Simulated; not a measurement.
# Fe2, PBE: a self-consistent calculation at fixed positions

Program: an electronic-structure code (development build), plane waves with its own PAW datasets. The cell is a known structure type with other elements put in, at an estimated volume. It was generated, and needn't be a real material.

## Input

Lengths are in Å, energies in eV and positions fractional. Keys for the starting density, mixing and convergence are left out.

```yaml
crystal:
  lattice:
    - [2.9337011, 0.0, 0.0]
    - [0.0, 2.9337011, 0.0]
    - [0.0, 0.0, 2.9337011]
  atoms:
    - { symbol: Fe, position: [0.0, 0.0, 0.0], spin: 2.58, spin_axis: [-0.39358, 0.84015, 0.37315] }
    - { symbol: Fe, position: [0.5, 0.5, 0.5], spin: 2.58, spin_axis: [0.52934, 0.48752, -0.69436] }
kpoints:
  mp_grid: { grid: [6, 6, 6], shift: [0.5, 0.5, 0.5] }
magnetization:
  noncollinear: true
  spin_orbit: false
scf:
  occupations: { method: fermi_dirac }
hamiltonian:
  pseudopotentials: { kind: paw }
  xc: pbe
basis:
  ecutwfc: 420
```

## Result

The moments were held by a constraint that the input above leaves out: spin_locking {"lock_directions": true}.

- Free energy: -8960.5162 eV per cell, -4480.2581 eV per atom (its zero depends on the PAW datasets)
- Energy extrapolated to zero smearing: -8960.4664 eV per cell
- Valence electrons: 32
- k-points at the start of the run: 10
- Spin: spinor wavefunctions
- Total spin moment of the cell: about (0.3, 3.1, -0.8) μB

Electrons near each atom are the smooth valence density's integral over a sphere (radii in Å: Fe 1.40). The spheres may overlap, only waves up to 11 Å⁻¹ are summed, and the values aren't ionic charges. The spin moments are the program's own, under a smooth weight round each atom that overlaps its neighbours', so an atom can show some of a neighbour's spin and they needn't add up to the total.

| Atom | Electrons | Spin moment (x, y, z), μB |
|---|---|---|
| Fe 1 | 15.77 | -0.89, 1.94, 0.83 |
| Fe 2 | 15.77 | 1.20, 1.14, -1.58 |

Long-wave Fourier components of the smooth valence density, as its integral over the cell times exp(-iG·r), in electrons:

| h k l | d, Å | Re | Im |
|---|---|---|---|
| 0 1 1 | 2.074 | 17.3 | 0.00 |
| 0 1 -1 | 2.074 | 17.3 | 0.00 |
| 1 0 1 | 2.074 | 17.3 | 0.00 |
| 1 0 -1 | 2.074 | 17.3 | 0.00 |
| 1 1 0 | 2.074 | 17.3 | 0.00 |
| 1 -1 0 | 2.074 | 17.3 | 0.00 |
| 0 0 2 | 1.467 | 11.5 | 0.00 |
| 0 2 0 | 1.467 | 11.5 | 0.00 |
| 2 0 0 | 1.467 | 11.5 | 0.00 |
| 1 1 2 | 1.198 | 7.93 | 0.00 |
| 1 1 -2 | 1.198 | 7.93 | 0.00 |
| 1 2 1 | 1.198 | 7.93 | 0.00 |
| 1 2 -1 | 1.198 | 7.93 | 0.00 |
| 1 -2 1 | 1.198 | 7.93 | 0.00 |
